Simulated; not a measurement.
# PS3, r2SCAN: a self-consistent calculation at fixed positions

Program: an electronic-structure code (development build), plane waves with its own PAW datasets. The system is an isolated atom, molecule or cluster in a periodic box.

## Input

Lengths are in Å, energies in eV and positions fractional. Keys for the starting density, mixing and convergence are left out.

```yaml
crystal:
  lattice:
    - [12.629212, 0.0, 0.0]
    - [0.0, 11.747432, 0.0]
    - [0.0, 0.0, 11.914805]
  atoms:
    - { symbol: P, position: [0.535670023, 0.557589739, 0.467984432] }
    - { symbol: S, position: [0.623900533, 0.595669963, 0.601349771] }
    - { symbol: S, position: [0.376099467, 0.543766631, 0.526952076] }
    - { symbol: S, position: [0.580751267, 0.404330037, 0.398650229] }
kpoints:
  mp_grid: { grid: [1, 1, 1], shift: [0.0, 0.0, 0.0] }
magnetization:
  spin_polarized: true
scf:
  occupations: { method: fermi_dirac, width: 0.0853 }
hamiltonian:
  pseudopotentials: { kind: paw }
  xc: r2scan
basis:
  ecutwfc: 500
```

## Result

- Free energy: -3474.2039 eV per cell, -868.5510 eV per atom (its zero depends on the PAW datasets)
- Energy extrapolated to zero smearing: -3474.1942 eV per cell
- Valence electrons: 23
- k-points at the start of the run: 1
- Spin: collinear
- Total spin moment of the cell: about -1.0 μB

Electrons near each atom are the smooth valence density's integral over a sphere (radii in Å: P 1.39, S 1.32). The spheres may overlap, only waves up to 11 Å⁻¹ are summed, and the values aren't ionic charges. The spin moments are the program's own, from other spheres that don't overlap.

| Atom | Electrons | Spin moment, μB |
|---|---|---|
| P 1 | 5.01 | 0.02 |
| S 2 | 5.27 | -0.12 |
| S 3 | 5.09 | -0.30 |
| S 4 | 5.19 | -0.12 |

Long-wave Fourier components of the smooth valence density, as its integral over the cell times exp(-iG·r), in electrons:

| h k l | d, Å | Re | Im |
|---|---|---|---|
| 1 0 0 | 12.629 | -17.7 | 3.80 |
| 0 0 1 | 11.915 | -19.3 | 0.05 |
| 0 1 0 | 11.747 | -19.1 | 3.13 |
| 1 0 1 | 8.667 | 14.9 | -1.71 |
| 1 0 -1 | 8.667 | 14.7 | -3.03 |
| 1 1 0 | 8.601 | 14.8 | -4.54 |
| 1 -1 0 | 8.601 | 14.7 | -0.58 |
| 0 1 1 | 8.365 | 12.5 | -2.95 |
| 0 1 -1 | 8.365 | 19.8 | -2.88 |
| 1 1 1 | 6.974 | -10.1 | 1.03 |
| 1 1 -1 | 6.974 | -15.0 | 5.75 |
| 1 -1 1 | 6.974 | -15.2 | 0.83 |
| 1 -1 -1 | 6.974 | -9.37 | -1.74 |
| 2 0 0 | 6.315 | 6.16 | -5.78 |

This state isn't known to be the ground state.
